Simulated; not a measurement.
# Cr4Si2O8, PBE: a self-consistent calculation at fixed positions

Program: an electronic-structure code (development build), plane waves with its own PAW datasets. The cell is a slab in vacuum. It was generated, and needn't be a real material.

## Input

Lengths are in Å, energies in eV and positions fractional. Keys for the starting density, mixing and convergence are left out.

```yaml
crystal:
  lattice:
    - [6.143377, 0.0, 0.0]
    - [-1.12356, 5.540163, 0.0]
    - [0.0, 0.0, 13.420719]
  atoms:
    - { symbol: Cr, position: [0.348124, 0.831352, 0.11313] }
    - { symbol: Cr, position: [0.442933, 0.268449, 0.195634] }
    - { symbol: Cr, position: [0.855166, 0.890288, 0.120368] }
    - { symbol: Cr, position: [0.761218, 0.454696, 0.012989] }
    - { symbol: Si, position: [0.551871, 0.804125, 0.318163] }
    - { symbol: Si, position: [0.982449, 0.430722, 0.233811] }
    - { symbol: O, position: [0.416563, 0.016959, 0.325082] }
    - { symbol: O, position: [0.445026, 0.392224, 0.047929] }
    - { symbol: O, position: [0.587361, 0.750585, 0.19693] }
    - { symbol: O, position: [0.123981, 0.00926, 0.021178] }
    - { symbol: O, position: [0.125641, 0.200052, 0.224423] }
    - { symbol: O, position: [0.756577, 0.288386, 0.169916] }
    - { symbol: O, position: [0.611253, 0.931152, 0.018927] }
    - { symbol: O, position: [0.092386, 0.694007, 0.190427] }
kpoints:
  mp_grid: { grid: [3, 3, 1], shift: [0.0, 0.0, 0.0] }
magnetization:
  spin_polarized: false
scf:
  occupations: { method: fermi_dirac }
  lower_state_search: "off"
hamiltonian:
  pseudopotentials: { kind: paw }
  xc: pbe
basis:
  ecutwfc: 420
```

## Result

- Free energy: -19310.5472 eV per cell, -1379.3248 eV per atom (its zero depends on the PAW datasets)
- Energy extrapolated to zero smearing: -19310.1226 eV per cell
- Valence electrons: 112
- k-points at the start of the run: 5
- Spin: not polarised

Electrons near each atom are the smooth valence density's integral over a sphere (radii in Å: Cr 1.40, Si 1.40, O 0.95). The spheres may overlap, only waves up to 11 Å⁻¹ are summed, and the values aren't ionic charges.

| Atom | Electrons |
|---|---|
| Cr 1 | 13.47 |
| Cr 2 | 13.41 |
| Cr 3 | 13.24 |
| Cr 4 | 12.86 |
| Si 5 | 4.92 |
| Si 6 | 5.51 |
| O 7 | 5.70 |
| O 8 | 5.46 |
| O 9 | 5.82 |
| O 10 | 5.38 |
| O 11 | 5.69 |
| O 12 | 5.75 |
| O 13 | 5.45 |
| O 14 | 5.82 |

Long-wave Fourier components of the smooth valence density, as its integral over the cell times exp(-iG·r), in electrons:

| h k l | d, Å | Re | Im |
|---|---|---|---|
| 0 0 1 | 13.421 | 59.7 | -69.9 |
| 0 0 2 | 6.710 | -4.04 | -48.7 |
| 1 0 0 | 6.021 | -16.7 | 4.98 |
| 0 1 0 | 5.540 | 11.5 | 2.21 |
| 1 0 1 | 5.493 | -7.93 | 22.2 |
| 1 0 -1 | 5.493 | 0.17 | -1.04 |
| 0 1 1 | 5.121 | 2.16 | -5.82 |
| 0 1 -1 | 5.121 | 1.30 | 14.3 |
| 1 -1 0 | 4.553 | -0.19 | -15.3 |
| 1 0 2 | 4.481 | 5.37 | 14.8 |
| 1 0 -2 | 4.481 | -0.34 | 11.6 |
| 0 0 3 | 4.474 | -8.97 | -9.96 |
| 1 -1 1 | 4.311 | -2.64 | -10.1 |
| 1 -1 -1 | 4.311 | 9.34 | -10.9 |

This state isn't known to be the ground state.
